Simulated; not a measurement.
# Ru2O4, PBE +U: a self-consistent calculation at fixed positions

Program: an electronic-structure code (development build), plane waves with its own PAW datasets. The cell is a known structure type with other elements put in, at an estimated volume. It was generated, and needn't be a real material.

## Input

Lengths are in Å, energies in eV and positions fractional. Keys for the starting density, mixing and convergence are left out.

```yaml
crystal:
  lattice:
    - [4.58356769, 0.0, 0.0]
    - [0.0, 4.58356769, 0.0]
    - [0.0, 0.0, 3.0130159]
  symmetry: { detect: false, time_reversal: true }
  atoms:
    - { symbol: Ru, position: [0.0, 0.0, 0.0], spin: 4.0 }
    - { symbol: Ru, position: [0.5, 0.5, 0.5], spin: 4.0 }
    - { symbol: O, position: [0.304, 0.304, 0.0] }
    - { symbol: O, position: [0.696, 0.696, 0.0] }
    - { symbol: O, position: [0.804, 0.196, 0.5] }
    - { symbol: O, position: [0.196, 0.804, 0.5] }
kpoints:
  mp_grid: { grid: [4, 4, 6], shift: [0.5, 0.5, 0.5] }
magnetization:
  spin_polarized: true
scf:
  occupations: { method: fermi_dirac, width: 0.0468 }
hamiltonian:
  pseudopotentials: { kind: paw }
  xc: pbe
  hubbard:
    projectors: all-electron-ortho-atomic
    sites: [{ species: Ru, l: d, u_eff: 3.89 }]
basis:
  ecutwfc: 420
```

## Result

- Free energy: -14016.6389 eV per cell, -2336.1065 eV per atom (its zero depends on the PAW datasets)
- Energy extrapolated to zero smearing: -14016.6388 eV per cell
- Valence electrons: 56
- k-points at the start of the run: 48
- Spin: collinear
- Total spin moment of the cell: about 0.0 μB

Electrons near each atom are the smooth valence density's integral over a sphere (radii in Å: Ru 1.40, O 0.95). The spheres may overlap, only waves up to 11 Å⁻¹ are summed, and the values aren't ionic charges. The spin moments are the program's own, from other spheres that don't overlap.

| Atom | Electrons | Spin moment, μB |
|---|---|---|
| Ru 1 | 15.78 | 1.05 |
| Ru 2 | 15.78 | -1.05 |
| O 3 | 5.77 | -0.02 |
| O 4 | 5.77 | -0.02 |
| O 5 | 5.77 | 0.02 |
| O 6 | 5.77 | 0.02 |

Long-wave Fourier components of the smooth valence density, as its integral over the cell times exp(-iG·r), in electrons:

| h k l | d, Å | Re | Im |
|---|---|---|---|
| 1 1 0 | 3.241 | 22.1 | 0.00 |
| 1 -1 0 | 3.241 | 22.1 | 0.00 |
| 0 1 1 | 2.518 | 10.7 | 0.00 |
| 0 1 -1 | 2.518 | 10.7 | 0.00 |
| 1 0 1 | 2.518 | 10.7 | 0.00 |
| 1 0 -1 | 2.518 | 10.7 | 0.00 |
| 0 2 0 | 2.292 | 3.20 | 0.00 |
| 2 0 0 | 2.292 | 3.20 | 0.00 |
| 1 1 1 | 2.207 | -12.0 | 0.00 |
| 1 1 -1 | 2.207 | -12.0 | 0.00 |
| 1 -1 1 | 2.207 | 12.0 | 0.00 |
| 1 -1 -1 | 2.207 | 12.0 | 0.00 |
| 1 2 0 | 2.050 | 7.56 | 0.00 |
| 1 -2 0 | 2.050 | -7.56 | 0.00 |

This state isn't known to be the ground state.
